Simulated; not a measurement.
# MnAuSb, PBE0: a self-consistent calculation at fixed positions

Program: an electronic-structure code (development build), plane waves with its own PAW datasets. The cell matches entry 1510238 of the Crystallography Open Database, at 0.977 times its volume per atom.

## Input

Lengths are in Å, energies in eV and positions fractional. Keys for the starting density, mixing and convergence are left out.

```yaml
crystal:
  lattice:
    - [0.0, 3.162299, 3.162299]
    - [3.162299, 0.0, 3.162299]
    - [3.162299, 3.162299, 0.0]
  atoms:
    - { symbol: Mn, position: [0.5, 0.5, 0.5] }
    - { symbol: Au, position: [0.25, 0.25, 0.25] }
    - { symbol: Sb, position: [0.0, 0.0, 0.0] }
kpoints:
  mp_grid: { grid: [3, 3, 3], shift: [0, 0, 0] }
magnetization:
  spin_polarized: false
scf:
  occupations: { method: methfessel_paxton, width: 0.0293 }
hamiltonian:
  pseudopotentials: { kind: paw }
  xc: pbe0
basis:
  ecutwfc: 420
```

## Result

The hybrid ran on the mesh above. Its free energy and density were then corrected to a 5×5×5 mesh, by adding the change that a PBE run showed between the two meshes.

- Free energy: -23531.3034 eV per cell, -7843.7678 eV per atom (its zero depends on the PAW datasets)
- Valence electrons: 49
- k-points at the start of the run: 4
- Spin: not polarised

Electrons near each atom are the smooth valence density's integral over a sphere (radii in Å: Mn 1.40, Au 1.40, Sb 1.40). The spheres may overlap, only waves up to 11 Å⁻¹ are summed, and the values aren't ionic charges.

| Atom | Electrons |
|---|---|
| Mn 1 | 14.12 |
| Au 2 | 18.06 |
| Sb 3 | 13.13 |

Long-wave Fourier components of the smooth valence density, as its integral over the cell times exp(-iG·r), in electrons:

| h k l | d, Å | Re | Im |
|---|---|---|---|
| 0 0 1 | 3.651 | -1.31 | -13.5 |
| 0 1 0 | 3.651 | -1.31 | -13.5 |
| 1 0 0 | 3.651 | -1.31 | -13.5 |
| 1 1 1 | 3.651 | -1.31 | 13.5 |
| 0 1 1 | 3.162 | 7.66 | 0.00 |
| 1 0 1 | 3.162 | 7.66 | 0.00 |
| 1 1 0 | 3.162 | 7.66 | 0.00 |
| 1 2 1 | 2.236 | 23.4 | 0.00 |
| 2 1 1 | 2.236 | 23.4 | 0.00 |
| 0 1 -1 | 2.236 | 23.4 | 0.00 |
| 1 0 -1 | 2.236 | 23.4 | 0.00 |
| 1 1 2 | 2.236 | 23.4 | 0.00 |
| 1 -1 0 | 2.236 | 23.4 | 0.00 |
| 0 1 2 | 1.907 | -1.68 | 6.41 |

This state isn't known to be the ground state.
